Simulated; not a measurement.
# NaCuS2, r2SCAN: a self-consistent calculation at fixed positions

Program: an electronic-structure code (development build), plane waves with its own PAW datasets. The cell is a known structure type with other elements put in, at an estimated volume. It was generated, and needn't be a real material.

## Input

Lengths are in Å, energies in eV and positions fractional. Keys for the starting density, mixing and convergence are left out.

```yaml
crystal:
  lattice:
    - [3.56165308, 0.0, 0.0]
    - [-1.78082654, 3.08448893, 0.0]
    - [-1.78082654, 1.02816264, 6.46508006]
  atoms:
    - { symbol: Na, position: [0.5, 0.5, 0.5] }
    - { symbol: Cu, position: [0.0, 0.0, 0.0] }
    - { symbol: S, position: [0.2667, 0.7333, 0.8001] }
    - { symbol: S, position: [0.7333, 0.2667, 0.1999] }
kpoints:
  mp_grid: { grid: [6, 6, 3], shift: [0.0, 0.0, 0.5] }
magnetization:
  spin_polarized: false
scf:
  occupations: { method: gaussian, width: 0.0664 }
  lower_state_search: "off"
hamiltonian:
  pseudopotentials: { kind: paw }
  xc: r2scan
basis:
  ecutwfc: 500
```

## Result

- Free energy: -9933.2687 eV per cell, -2483.3172 eV per atom (its zero depends on the PAW datasets)
- Energy extrapolated to zero smearing: -9933.2633 eV per cell
- Valence electrons: 40
- k-points at the start of the run: 34
- Spin: not polarised

Electrons near each atom are the smooth valence density's integral over a sphere (radii in Å: Na 1.40, Cu 1.40, S 1.32). The spheres may overlap, only waves up to 11 Å⁻¹ are summed, and the values aren't ionic charges.

| Atom | Electrons |
|---|---|
| Na 1 | 8.31 |
| Cu 2 | 18.58 |
| S 3 | 5.28 |
| S 4 | 5.28 |

Long-wave Fourier components of the smooth valence density, as its integral over the cell times exp(-iG·r), in electrons:

| h k l | d, Å | Re | Im |
|---|---|---|---|
| 0 0 1 | 6.465 | 12.7 | 0.00 |
| 0 0 2 | 3.232 | 17.0 | 0.00 |
| 1 0 0 | 3.046 | 7.34 | 0.00 |
| 1 -1 -1 | 3.046 | 7.34 | 0.00 |
| 0 1 0 | 3.046 | 7.34 | 0.00 |
| 1 0 -1 | 2.939 | 16.0 | 0.00 |
| 1 -1 0 | 2.939 | 16.0 | 0.00 |
| 0 1 1 | 2.939 | 16.0 | 0.00 |
| 1 0 1 | 2.603 | 23.3 | 0.00 |
| 1 -1 -2 | 2.603 | 23.3 | 0.00 |
| 0 1 -1 | 2.603 | 23.3 | 0.00 |
| 1 0 -2 | 2.414 | 5.35 | 0.00 |
| 1 -1 1 | 2.414 | 5.35 | 0.00 |
| 0 1 2 | 2.414 | 5.35 | 0.00 |

This state isn't known to be the ground state.
